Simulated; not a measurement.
# Sr4H8IrCr2Lu4, r2SCAN: a self-consistent calculation at fixed positions

Program: an electronic-structure code (development build), plane waves with its own PAW datasets. The cell is a stack of two films. It was generated, and needn't be a real material.

## Input

Lengths are in Å, energies in eV and positions fractional. Keys for the starting density, mixing and convergence are left out.

```yaml
crystal:
  lattice:
    - [6.225347, 0.064353, 0.089197]
    - [-0.038129, -3.803242, -0.000901]
    - [0.199281, 0.003399, 14.299383]
  atoms:
    - { symbol: Sr, position: [0.268692, 0.043268, 0.063931] }
    - { symbol: Sr, position: [0.245522, 0.463528, 0.49555] }
    - { symbol: Sr, position: [0.76218, 0.981077, 0.208684] }
    - { symbol: Sr, position: [0.732543, 0.526823, 0.334622] }
    - { symbol: H, position: [0.268154, 0.957949, 0.240123] }
    - { symbol: H, position: [0.245938, 0.508859, 0.308184] }
    - { symbol: H, position: [0.799113, 0.067307, 0.037424] }
    - { symbol: H, position: [0.757889, 0.507984, 0.501575] }
    - { symbol: H, position: [0.502135, 0.053917, 0.404604] }
    - { symbol: H, position: [0.042829, 0.633071, 0.120021] }
    - { symbol: H, position: [0.016925, 0.980421, 0.409641] }
    - { symbol: H, position: [0.519578, 0.465301, 0.136742] }
    - { symbol: Ir, position: [0.304197, 0.034351, 0.620659] }
    - { symbol: Cr, position: [0.278016, 0.119013, 0.819975] }
    - { symbol: Cr, position: [0.795774, 0.556156, 0.807013] }
    - { symbol: Lu, position: [0.174879, 0.568984, 0.7236] }
    - { symbol: Lu, position: [0.003086, 0.059875, 0.917361] }
    - { symbol: Lu, position: [0.634975, 0.157304, 0.714022] }
    - { symbol: Lu, position: [0.453056, 0.589392, 0.930359] }
kpoints:
  mp_grid: { grid: [3, 5, 2], shift: [0.5, 0.5, 0.0] }
magnetization:
  spin_polarized: false
scf:
  occupations: { method: fermi_dirac }
  lower_state_search: "off"
hamiltonian:
  pseudopotentials: { kind: paw }
  xc: r2scan
basis:
  ecutwfc: 500
```

## Result

- Free energy: -92021.3301 eV per cell, -4843.2279 eV per atom (its zero depends on the PAW datasets)
- Energy extrapolated to zero smearing: -92021.1478 eV per cell
- Valence electrons: 193
- k-points at the start of the run: 16
- Spin: not polarised

Electrons near each atom are the smooth valence density's integral over a sphere (radii in Å: Sr 1.40, H 0.66, Ir 1.40, Cr 1.40, Lu 1.40). The spheres may overlap, only waves up to 11 Å⁻¹ are summed, and the values aren't ionic charges.

| Atom | Electrons |
|---|---|
| Sr 1 | 8.26 |
| Sr 2 | 8.26 |
| Sr 3 | 8.21 |
| Sr 4 | 8.23 |
| H 5 | 0.53 |
| H 6 | 0.51 |
| H 7 | 0.63 |
| H 8 | 0.57 |
| H 9 | 0.60 |
| H 10 | 0.62 |
| H 11 | 0.58 |
| H 12 | 0.61 |
| Ir 13 | 16.48 |
| Cr 14 | 14.14 |
| Cr 15 | 13.65 |
| Lu 16 | 23.57 |
| Lu 17 | 23.38 |
| Lu 18 | 23.30 |
| Lu 19 | 23.12 |

Long-wave Fourier components of the smooth valence density, as its integral over the cell times exp(-iG·r), in electrons:

| h k l | d, Å | Re | Im |
|---|---|---|---|
| 0 0 1 | 14.295 | 28.7 | 81.1 |
| 0 0 2 | 7.147 | -29.5 | 20.8 |
| 1 0 0 | 6.223 | -7.98 | -25.1 |
| 1 0 1 | 5.765 | 30.0 | -2.60 |
| 1 0 -1 | 5.647 | -19.1 | 4.85 |
| 0 0 3 | 4.765 | 12.6 | 3.83 |
| 1 0 2 | 4.760 | -11.7 | -9.61 |
| 1 0 -2 | 4.629 | 11.7 | -29.8 |
| 1 0 3 | 3.836 | -7.96 | -2.31 |
| 0 1 0 | 3.803 | 4.60 | -12.1 |
| 1 0 -3 | 3.733 | -17.6 | -2.36 |
| 0 1 -1 | 3.675 | -5.90 | 6.94 |
| 0 1 1 | 3.675 | 20.0 | 3.19 |
| 0 0 4 | 3.574 | 6.25 | 34.8 |

This state isn't known to be the ground state.
